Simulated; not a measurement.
# I6PdRb2, PBE: a self-consistent calculation at fixed positions

Program: an electronic-structure code (development build), plane waves with its own PAW datasets. The cell is strained, with displaced atoms. It was generated, and needn't be a real material.

## Input

Lengths are in Å, energies in eV and positions fractional. Keys for the starting density, mixing and convergence are left out.

```yaml
crystal:
  lattice:
    - [0.083719, 5.515452, 5.469509]
    - [5.613518, -0.061523, 5.614752]
    - [5.535886, 5.583064, 0.016108]
  atoms:
    - { symbol: I, position: [0.761588, 0.238576, 0.232176] }
    - { symbol: I, position: [0.23679, 0.7572, 0.23329] }
    - { symbol: I, position: [0.248045, 0.75803, 0.76037] }
    - { symbol: I, position: [0.75385, 0.25095, 0.759289] }
    - { symbol: I, position: [0.240968, 0.250384, 0.758513] }
    - { symbol: I, position: [0.766042, 0.765686, 0.238376] }
    - { symbol: Pd, position: [0.999097, 0.996513, 0.007015] }
    - { symbol: Rb, position: [0.241003, 0.252964, 0.26186] }
    - { symbol: Rb, position: [0.75152, 0.7512, 0.751901] }
kpoints:
  mp_grid: { grid: [3, 3, 3], shift: [0.0, 0.5, 0.0] }
magnetization:
  spin_polarized: false
scf:
  occupations: { method: fermi_dirac }
  lower_state_search: "off"
hamiltonian:
  pseudopotentials: { kind: paw }
  xc: pbe
basis:
  ecutwfc: 420
```

## Result

- Free energy: -58591.5068 eV per cell, -6510.1674 eV per atom (its zero depends on the PAW datasets)
- Energy extrapolated to zero smearing: -58591.4665 eV per cell
- Valence electrons: 138
- k-points at the start of the run: 14
- Spin: not polarised

Electrons near each atom are the smooth valence density's integral over a sphere (radii in Å: I 1.40, Pd 1.40, Rb 1.40). The spheres may overlap, only waves up to 11 Å⁻¹ are summed, and the values aren't ionic charges.

| Atom | Electrons |
|---|---|
| I 1 | 15.11 |
| I 2 | 15.11 |
| I 3 | 15.09 |
| I 4 | 15.08 |
| I 5 | 15.08 |
| I 6 | 15.11 |
| Pd 7 | 17.40 |
| Rb 8 | 7.44 |
| Rb 9 | 7.45 |

Long-wave Fourier components of the smooth valence density, as its integral over the cell times exp(-iG·r), in electrons:

| h k l | d, Å | Re | Im |
|---|---|---|---|
| 0 1 0 | 6.517 | 20.0 | 0.26 |
| 1 1 1 | 6.422 | 24.8 | -0.27 |
| 0 0 1 | 6.395 | 22.6 | -0.51 |
| 1 0 0 | 6.293 | 21.8 | 0.05 |
| 1 0 1 | 5.579 | 30.8 | -2.38 |
| 1 1 0 | 5.531 | 30.7 | 1.90 |
| 0 1 1 | 5.531 | 30.7 | -1.77 |
| 0 1 -1 | 3.974 | 0.18 | 3.63 |
| 1 2 1 | 3.969 | 0.41 | 2.03 |
| 1 1 2 | 3.931 | 0.76 | -4.84 |
| 1 -1 0 | 3.925 | 0.06 | 0.53 |
| 2 1 1 | 3.883 | 0.50 | -0.20 |
| 1 0 -1 | 3.855 | 0.25 | 3.61 |
| 1 -1 1 | 3.388 | 10.3 | -1.00 |

This state isn't known to be the ground state.
